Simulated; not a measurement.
# OsO2K2Pb4, PBE with spin-orbit coupling: a self-consistent calculation at fixed positions

Program: an electronic-structure code (development build), plane waves with its own PAW datasets. The cell is a known structure type with other elements put in, at an estimated volume. It was generated, and needn't be a real material.

## Input

Lengths are in Å, energies in eV and positions fractional. Keys for the starting density, mixing and convergence are left out.

```yaml
crystal:
  lattice:
    - [-3.576713, 3.576713, 4.477287]
    - [3.576713, -3.576713, 4.477287]
    - [3.576713, 3.576713, -4.477287]
  atoms:
    - { symbol: Os, position: [0.0, 0.0, 0.0] }
    - { symbol: O, position: [0.212, 0.212, 0.0] }
    - { symbol: O, position: [0.788, 0.788, 0.0] }
    - { symbol: K, position: [0.75, 0.25, 0.5] }
    - { symbol: K, position: [0.25, 0.75, 0.5] }
    - { symbol: Pb, position: [0.23, 0.23, 0.46] }
    - { symbol: Pb, position: [0.23, 0.77, 0.0] }
    - { symbol: Pb, position: [0.77, 0.77, 0.54] }
    - { symbol: Pb, position: [0.77, 0.23, 0.0] }
kpoints:
  mp_grid: { grid: [3, 3, 4], shift: [0.5, 0.5, 0.5] }
magnetization:
  noncollinear: true
  spin_orbit: true
scf:
  occupations: { method: gaussian, width: 0.0673 }
hamiltonian:
  pseudopotentials: { kind: paw_fr }
  xc: pbe
basis:
  ecutwfc: 420
```

## Result

- Free energy: -63393.3888 eV per cell, -7043.7099 eV per atom (its zero depends on the PAW datasets)
- Energy extrapolated to zero smearing: -63393.3774 eV per cell
- Valence electrons: 102
- k-points at the start of the run: 12
- Spin: spinor wavefunctions, with every site's spin moment under 0.01 μB

Electrons near each atom are the smooth valence density's integral over a sphere (radii in Å: Os 1.40, O 0.95, K 1.40, Pb 1.40). The spheres may overlap, only waves up to 11 Å⁻¹ are summed, and the values aren't ionic charges.

| Atom | Electrons |
|---|---|
| Os 1 | 16.29 |
| O 2 | 5.54 |
| O 3 | 5.54 |
| K 4 | 7.90 |
| K 5 | 7.90 |
| Pb 6 | 12.34 |
| Pb 7 | 12.34 |
| Pb 8 | 12.34 |
| Pb 9 | 12.34 |

Long-wave Fourier components of the smooth valence density, as its integral over the cell times exp(-iG·r), in electrons:

| h k l | d, Å | Re | Im |
|---|---|---|---|
| 0 1 0 | 5.589 | 21.6 | 0.00 |
| 0 1 -1 | 5.589 | 21.6 | 0.00 |
| 1 0 0 | 5.589 | 21.6 | 0.00 |
| 1 0 -1 | 5.589 | 21.6 | 0.00 |
| 0 0 1 | 5.058 | 10.7 | 0.00 |
| 1 -1 0 | 5.058 | 10.7 | 0.00 |
| 1 1 -1 | 4.477 | 30.8 | 0.00 |
| 1 -1 1 | 3.577 | -1.98 | 0.00 |
| 1 -1 -1 | 3.577 | -1.98 | 0.00 |
| 0 2 -1 | 3.353 | 13.1 | 0.00 |
| 1 1 0 | 3.353 | 13.1 | 0.00 |
| 1 1 -2 | 3.353 | 13.1 | 0.00 |
| 2 0 -1 | 3.353 | 13.1 | 0.00 |
| 0 1 1 | 3.013 | 7.55 | 0.00 |

A later search on this cell and these settings reached a state 23 meV per atom lower, so the state above isn't the ground state.
